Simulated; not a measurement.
# Cu5Ge2, r2SCAN: a self-consistent calculation at fixed positions

Program: an electronic-structure code (development build), plane waves with its own PAW datasets. The cell is a crystal's, with a point defect. It was generated, and needn't be a real material.

## Input

Lengths are in Å, energies in eV and positions fractional. Keys for the starting density, mixing and convergence are left out.

```yaml
crystal:
  lattice:
    - [4.098207, -0.018256, 0.112534]
    - [-2.064913, 3.590458, -0.106278]
    - [0.197621, -0.101412, 7.418768]
  atoms:
    - { symbol: Cu, position: [0.936074, 0.95247, 0.190893] }
    - { symbol: Ge, position: [0.370804, 0.74544, 0.30093] }
    - { symbol: Ge, position: [0.649953, 0.305297, 0.709262] }
    - { symbol: Cu, position: [0.338173, 0.68173, 0.60701] }
    - { symbol: Cu, position: [0.710826, 0.301563, 0.421633] }
    - { symbol: Cu, position: [0.426125, 0.724447, 0.913667] }
    - { symbol: Cu, position: [0.697137, 0.390553, 0.05596] }
kpoints:
  mp_grid: { grid: [5, 5, 3], shift: [0.5, 0.5, 0.5] }
magnetization:
  spin_polarized: false
scf:
  occupations: { method: fermi_dirac }
  lower_state_search: "off"
hamiltonian:
  pseudopotentials: { kind: paw }
  xc: r2scan
basis:
  ecutwfc: 500
```

## Result

- Free energy: -41759.3392 eV per cell, -5965.6199 eV per atom (its zero depends on the PAW datasets)
- Energy extrapolated to zero smearing: -41759.2988 eV per cell
- Valence electrons: 123
- k-points at the start of the run: 38
- Spin: not polarised

Electrons near each atom are the smooth valence density's integral over a sphere (radii in Å: Cu 1.40, Ge 1.40). The spheres may overlap, only waves up to 11 Å⁻¹ are summed, and the values aren't ionic charges.

| Atom | Electrons |
|---|---|
| Cu 1 | 18.79 |
| Ge 2 | 13.41 |
| Ge 3 | 13.19 |
| Cu 4 | 18.81 |
| Cu 5 | 18.98 |
| Cu 6 | 18.49 |
| Cu 7 | 18.60 |

Long-wave Fourier components of the smooth valence density, as its integral over the cell times exp(-iG·r), in electrons:

| h k l | d, Å | Re | Im |
|---|---|---|---|
| 0 0 1 | 7.409 | 1.57 | -10.8 |
| 0 0 2 | 3.704 | 2.12 | -7.97 |
| 0 1 0 | 3.580 | -15.0 | 10.2 |
| 1 -1 0 | 3.566 | -29.7 | 5.19 |
| 1 0 0 | 3.542 | -30.1 | 16.6 |
| 1 -1 1 | 3.292 | 10.6 | -15.7 |
| 0 1 -1 | 3.259 | 5.63 | 21.9 |
| 1 0 1 | 3.238 | 15.9 | -13.3 |
| 0 1 1 | 3.190 | -1.13 | -8.75 |
| 1 0 -1 | 3.155 | -11.9 | 27.3 |
| 1 -1 -1 | 3.140 | 25.4 | 9.08 |
| 1 -1 2 | 2.650 | -23.4 | -18.2 |
| 0 1 -2 | 2.610 | -18.1 | -6.94 |
| 1 0 2 | 2.603 | -9.76 | -6.56 |

This state isn't known to be the ground state.
